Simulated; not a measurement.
# Br4Tl2Ag2S2, r2SCAN: a self-consistent calculation at fixed positions

Program: an electronic-structure code (development build), plane waves with its own PAW datasets. The cell is a known structure type with other elements put in, at an estimated volume. It was generated, and needn't be a real material.

## Input

Lengths are in Å, energies in eV and positions fractional. Keys for the starting density, mixing and convergence are left out.

```yaml
crystal:
  lattice:
    - [4.00453, 0.0, 0.0]
    - [2.002265, -6.91389, 0.0]
    - [0.0, 0.0, -8.898507]
  atoms:
    - { symbol: Br, position: [0.34378, 0.31244, 0.43785] }
    - { symbol: Br, position: [0.65622, 0.68756, 0.93785] }
    - { symbol: Br, position: [0.65622, 0.68756, 0.56215] }
    - { symbol: Br, position: [0.34378, 0.31244, 0.06215] }
    - { symbol: Tl, position: [0.29152, 0.41696, 0.75] }
    - { symbol: Tl, position: [0.70848, 0.58304, 0.25] }
    - { symbol: Ag, position: [0.0, 0.0, 0.5] }
    - { symbol: Ag, position: [0.0, 0.0, 0.0] }
    - { symbol: S, position: [0.91903, 0.16194, 0.75] }
    - { symbol: S, position: [0.08097, 0.83806, 0.25] }
kpoints:
  mp_grid: { grid: [5, 3, 2], shift: [0.0, 0.5, 0.0] }
magnetization:
  spin_polarized: false
scf:
  occupations: { method: fermi_dirac, width: 0.0709 }
  lower_state_search: "off"
hamiltonian:
  pseudopotentials: { kind: paw }
  xc: r2scan
basis:
  ecutwfc: 500
```

## Result

- Free energy: -51110.9403 eV per cell, -5111.0940 eV per atom (its zero depends on the PAW datasets)
- Energy extrapolated to zero smearing: -51110.9036 eV per cell
- Valence electrons: 104
- k-points at the start of the run: 16
- Spin: not polarised

Electrons near each atom are the smooth valence density's integral over a sphere (radii in Å: Br 1.40, Tl 1.40, Ag 1.40, S 1.32). The spheres may overlap, only waves up to 11 Å⁻¹ are summed, and the values aren't ionic charges.

| Atom | Electrons |
|---|---|
| Br 1 | 6.07 |
| Br 2 | 6.07 |
| Br 3 | 6.07 |
| Br 4 | 6.07 |
| Tl 5 | 11.14 |
| Tl 6 | 11.14 |
| Ag 7 | 17.93 |
| Ag 8 | 17.93 |
| S 9 | 5.29 |
| S 10 | 5.29 |

Long-wave Fourier components of the smooth valence density, as its integral over the cell times exp(-iG·r), in electrons:

| h k l | d, Å | Re | Im |
|---|---|---|---|
| 0 1 0 | 6.914 | 11.7 | 0.00 |
| 0 1 1 | 5.460 | 10.7 | 0.00 |
| 0 1 -1 | 5.460 | -10.7 | 0.00 |
| 0 0 2 | 4.449 | 17.4 | 0.00 |
| 1 0 0 | 3.846 | 22.0 | 0.00 |
| 1 1 0 | 3.846 | 22.0 | 0.00 |
| 0 1 2 | 3.741 | 35.2 | 0.00 |
| 0 1 -2 | 3.741 | 35.2 | 0.00 |
| 1 0 1 | 3.531 | 7.53 | 0.00 |
| 1 0 -1 | 3.531 | -7.53 | 0.00 |
| 1 1 1 | 3.531 | -7.53 | 0.00 |
| 1 1 -1 | 3.531 | 7.53 | 0.00 |
| 0 2 0 | 3.457 | 22.4 | 0.00 |
| 0 2 1 | 3.222 | -4.16 | 0.00 |

This state isn't known to be the ground state.
